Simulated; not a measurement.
# Se2Sc2, r2SCAN: a self-consistent calculation at fixed positions

Program: an electronic-structure code (development build), plane waves with its own PAW datasets. The cell is strained, with displaced atoms. It was generated, and needn't be a real material.

## Input

Lengths are in Å, energies in eV and positions fractional. Keys for the starting density, mixing and convergence are left out.

```yaml
crystal:
  lattice:
    - [-2.80069, 5.666269, 2.812952]
    - [2.808258, 0.016751, 2.787017]
    - [2.811674, 2.831959, 0.013334]
  atoms:
    - { symbol: Se, position: [0.289963, 0.7998, 0.488137] }
    - { symbol: Se, position: [0.762214, 0.251011, 0.471749] }
    - { symbol: Sc, position: [0.993159, 0.995124, 0.021004] }
    - { symbol: Sc, position: [0.475718, 0.490631, 0.028057] }
kpoints:
  mp_grid: { grid: [3, 5, 6], shift: [0.0, 0.5, 0.5] }
magnetization:
  spin_polarized: false
scf:
  occupations: { method: gaussian, width: 0.2841 }
  lower_state_search: "off"
hamiltonian:
  pseudopotentials: { kind: paw }
  xc: r2scan
basis:
  ecutwfc: 500
```

## Result

- Free energy: -15244.0281 eV per cell, -3811.0070 eV per atom (its zero depends on the PAW datasets)
- Energy extrapolated to zero smearing: -15243.9675 eV per cell
- Valence electrons: 54
- k-points at the start of the run: 45
- Spin: not polarised

Electrons near each atom are the smooth valence density's integral over a sphere (radii in Å: Se 1.40, Sc 1.40). The spheres may overlap, only waves up to 11 Å⁻¹ are summed, and the values aren't ionic charges.

| Atom | Electrons |
|---|---|
| Se 1 | 15.28 |
| Se 2 | 15.19 |
| Sc 3 | 9.44 |
| Sc 4 | 9.59 |

Long-wave Fourier components of the smooth valence density, as the integral over the cell of the density times exp(-iG·r), in electrons:

| h k l | d, Å | Re | Im |
|---|---|---|---|
| 1 0 0 | 6.498 | -2.41 | -0.62 |
| 1 0 1 | 3.398 | 3.22 | -0.59 |
| 0 1 1 | 3.392 | -4.83 | 0.29 |
| 0 1 0 | 3.359 | 3.53 | -0.78 |
| 1 1 1 | 3.255 | -8.18 | 4.22 |
| 2 0 0 | 3.249 | -8.34 | 10.0 |
| 0 0 1 | 3.234 | -9.52 | -5.00 |
| 1 -1 0 | 3.229 | -9.55 | 0.82 |
| 2 0 1 | 2.828 | 32.0 | -3.58 |
| 1 -1 -1 | 2.808 | 32.1 | -0.22 |
| 1 1 0 | 2.787 | 30.7 | -4.69 |
| 2 1 1 | 2.589 | 6.96 | -3.71 |
| 2 -1 0 | 2.578 | 0.55 | -1.10 |
| 1 0 -1 | 2.566 | 0.87 | -1.01 |

This state isn't known to be the ground state.
